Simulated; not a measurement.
# F4Rb4Sn4, LDA: a self-consistent calculation at fixed positions

Program: an electronic-structure code (development build), plane waves with its own PAW datasets. The cell is a known structure type with other elements put in, then strained and with its atoms displaced. It was generated, and needn't be a real material.

## Input

Lengths are in Å, energies in eV and positions fractional. Keys for the starting density, mixing and convergence are left out.

```yaml
crystal:
  lattice:
    - [6.761965, -0.064951, -0.03687]
    - [-0.04628, 4.825746, -0.010217]
    - [-0.061004, -0.023725, 11.335793]
  atoms:
    - { symbol: F, position: [0.402221, 0.24671, 0.520102] }
    - { symbol: F, position: [0.099898, 0.760504, 0.025133] }
    - { symbol: F, position: [0.891413, 0.230785, 0.98722] }
    - { symbol: F, position: [0.601733, 0.758917, 0.484691] }
    - { symbol: Rb, position: [0.418054, 0.23742, 0.862852] }
    - { symbol: Rb, position: [0.090937, 0.758128, 0.362503] }
    - { symbol: Rb, position: [0.889361, 0.233393, 0.652706] }
    - { symbol: Rb, position: [0.599232, 0.740502, 0.132433] }
    - { symbol: Sn, position: [0.204781, 0.244313, 0.082219] }
    - { symbol: Sn, position: [0.296284, 0.734622, 0.588084] }
    - { symbol: Sn, position: [0.710406, 0.265721, 0.417121] }
    - { symbol: Sn, position: [0.796477, 0.724774, 0.912236] }
kpoints:
  mp_grid: { grid: [3, 4, 2], shift: [0.5, 0.0, 0.0] }
magnetization:
  spin_polarized: false
scf:
  occupations: { method: fermi_dirac }
  lower_state_search: "off"
hamiltonian:
  pseudopotentials: { kind: paw }
  xc: lda
basis:
  ecutwfc: 420
```

## Result

- Free energy: -39372.8582 eV per cell, -3281.0715 eV per atom (its zero depends on the PAW datasets)
- Energy extrapolated to zero smearing: -39372.7267 eV per cell
- Valence electrons: 120
- k-points at the start of the run: 14
- Spin: not polarised

Electrons near each atom are the smooth valence density's integral over a sphere (radii in Å: F 0.96, Rb 1.40, Sn 1.40). The spheres may overlap, only waves up to 11 Å⁻¹ are summed, and the values aren't ionic charges.

| Atom | Electrons |
|---|---|
| F 1 | 6.59 |
| F 2 | 6.60 |
| F 3 | 6.59 |
| F 4 | 6.59 |
| Rb 5 | 7.50 |
| Rb 6 | 7.49 |
| Rb 7 | 7.49 |
| Rb 8 | 7.50 |
| Sn 9 | 12.07 |
| Sn 10 | 12.05 |
| Sn 11 | 12.05 |
| Sn 12 | 12.09 |

Long-wave Fourier components of the smooth valence density, as its integral over the cell times exp(-iG·r), in electrons:

| h k l | d, Å | Re | Im |
|---|---|---|---|
| 0 0 1 | 11.335 | 0.86 | 1.11 |
| 1 0 0 | 6.761 | -0.34 | 1.97 |
| 1 0 -1 | 5.834 | 18.3 | 1.33 |
| 1 0 1 | 5.779 | 16.5 | -1.23 |
| 0 0 2 | 5.668 | 42.7 | -1.04 |
| 0 1 0 | 4.825 | -0.72 | -0.06 |
| 0 1 -1 | 4.447 | 1.26 | -0.26 |
| 0 1 1 | 4.433 | 0.45 | -0.68 |
| 1 0 -2 | 4.367 | 24.4 | -0.56 |
| 1 0 2 | 4.320 | -26.5 | 0.37 |
| 1 -1 0 | 3.964 | 0.30 | -2.40 |
| 1 1 0 | 3.892 | 2.13 | -0.99 |
| 0 0 3 | 3.778 | 0.86 | -2.59 |
| 1 -1 -1 | 3.745 | 25.5 | -0.56 |

This state isn't known to be the ground state.
